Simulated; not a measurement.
# Cu4Cr8S16Pd, r2SCAN: a self-consistent calculation at fixed positions

Program: an electronic-structure code (development build), plane waves with its own PAW datasets. The cell is a crystal's, with a point defect. It was generated, and needn't be a real material. It carries a charge of +1 e.

## Input

Lengths are in Å, energies in eV and positions fractional. Keys for the starting density, mixing and convergence are left out.

```yaml
crystal:
  lattice:
    - [-4.812651, 0.032246, 4.826303]
    - [4.761374, 0.009771, 4.775026]
    - [-0.022475, 9.629357, 0.042018]
  atoms:
    - { symbol: Cu, position: [0.9916, 0.996123, 0.011308] }
    - { symbol: Cu, position: [0.465472, 0.49371, 0.500016] }
    - { symbol: Cu, position: [0.021448, 0.51244, 0.26069] }
    - { symbol: Cu, position: [0.50303, 0.987344, 0.75008] }
    - { symbol: Cr, position: [0.981079, 0.222612, 0.614942] }
    - { symbol: Cr, position: [0.501924, 0.734595, 0.125517] }
    - { symbol: Cr, position: [0.25715, 0.516186, 0.867118] }
    - { symbol: Cr, position: [0.789508, 0.009362, 0.37185] }
    - { symbol: Cr, position: [0.241451, 0.002346, 0.365726] }
    - { symbol: Cr, position: [0.762911, 0.469761, 0.875159] }
    - { symbol: Cr, position: [0.998823, 0.760026, 0.62917] }
    - { symbol: Cr, position: [0.498292, 0.253131, 0.131046] }
    - { symbol: S, position: [0.995963, 0.751159, 0.396453] }
    - { symbol: S, position: [0.487548, 0.26801, 0.893304] }
    - { symbol: S, position: [0.273263, 0.002093, 0.1409] }
    - { symbol: S, position: [0.767857, 0.485232, 0.626396] }
    - { symbol: S, position: [0.24926, 0.496213, 0.122028] }
    - { symbol: S, position: [0.76908, 0.996721, 0.634857] }
    - { symbol: S, position: [0.997042, 0.277635, 0.857672] }
    - { symbol: S, position: [0.482901, 0.769683, 0.37414] }
    - { symbol: S, position: [0.232794, 0.990755, 0.617754] }
    - { symbol: S, position: [0.725941, 0.505124, 0.12103] }
    - { symbol: S, position: [0.001526, 0.717263, 0.871493] }
    - { symbol: S, position: [0.499005, 0.234264, 0.366542] }
    - { symbol: S, position: [0.973733, 0.225479, 0.393371] }
    - { symbol: S, position: [0.495453, 0.745101, 0.884863] }
    - { symbol: S, position: [0.259427, 0.488289, 0.630637] }
    - { symbol: S, position: [0.740285, 0.99531, 0.134135] }
    - { symbol: Pd, position: [0.373817, 0.749389, 0.648857] }
kpoints:
  mp_grid: { grid: [3, 3, 2], shift: [0.0, 0.5, 0.0] }
magnetization:
  spin_polarized: false
scf:
  occupations: { method: cold, width: 0.022 }
  lower_state_search: "off"
hamiltonian:
  pseudopotentials: { kind: paw }
  xc: r2scan
total_charge: 1
basis:
  ecutwfc: 500
```

## Result

- Free energy: -75080.2276 eV per cell, -2588.9734 eV per atom (its zero depends on the PAW datasets)
- Energy extrapolated to zero smearing: -75080.2272 eV per cell
- Valence electrons: 301
- k-points at the start of the run: 10
- Spin: not polarised

Electrons near each atom are the smooth valence density's integral over a sphere (radii in Å: Cu 1.40, Cr 1.40, S 1.32, Pd 1.40). The spheres may overlap, only waves up to 11 Å⁻¹ are summed, and the values aren't ionic charges.

| Atom | Electrons |
|---|---|
| Cu 1 | 18.86 |
| Cu 2 | 19.62 |
| Cu 3 | 19.11 |
| Cu 4 | 19.69 |
| Cr 5 | 14.05 |
| Cr 6 | 13.70 |
| Cr 7 | 13.90 |
| Cr 8 | 14.01 |
| Cr 9 | 13.78 |
| Cr 10 | 13.81 |
| Cr 11 | 13.89 |
| Cr 12 | 13.77 |
| S 13 | 5.70 |
| S 14 | 5.54 |
| S 15 | 5.59 |
| S 16 | 5.45 |
| S 17 | 5.62 |
| S 18 | 5.72 |
| S 19 | 5.63 |
| S 20 | 5.50 |
| S 21 | 6.36 |
| S 22 | 5.54 |
| S 23 | 5.57 |
| S 24 | 5.53 |
| S 25 | 5.95 |
| S 26 | 5.71 |
| S 27 | 6.56 |
| S 28 | 5.61 |
| Pd 29 | 18.87 |

Long-wave Fourier components of the smooth valence density, as the integral over the cell of the density times exp(-iG·r), in electrons:

| h k l | d, Å | Re | Im |
|---|---|---|---|
| 0 0 1 | 9.629 | -12.6 | 11.8 |
| 1 0 0 | 6.816 | -7.44 | -15.5 |
| 0 1 0 | 6.743 | 1.06 | 16.6 |
| 1 0 1 | 5.588 | 4.34 | 2.15 |
| 1 0 -1 | 5.538 | -6.11 | 18.5 |
| 0 1 1 | 5.531 | -17.5 | -10.1 |
| 0 1 -1 | 5.516 | 9.31 | -4.52 |
| 0 0 2 | 4.814 | -6.97 | -14.7 |
| 1 1 0 | 4.800 | 22.6 | -2.02 |
| 1 -1 0 | 4.787 | -10.0 | 16.8 |
| 1 1 1 | 4.311 | 1.35 | 11.2 |
| 1 -1 1 | 4.294 | -7.28 | -22.8 |
| 1 1 -1 | 4.281 | -20.6 | -4.45 |
| 1 -1 -1 | 4.279 | 13.5 | 4.70 |

This state isn't known to be the ground state. Spin polarisation was switched off, and a magnetic state may lie much lower.
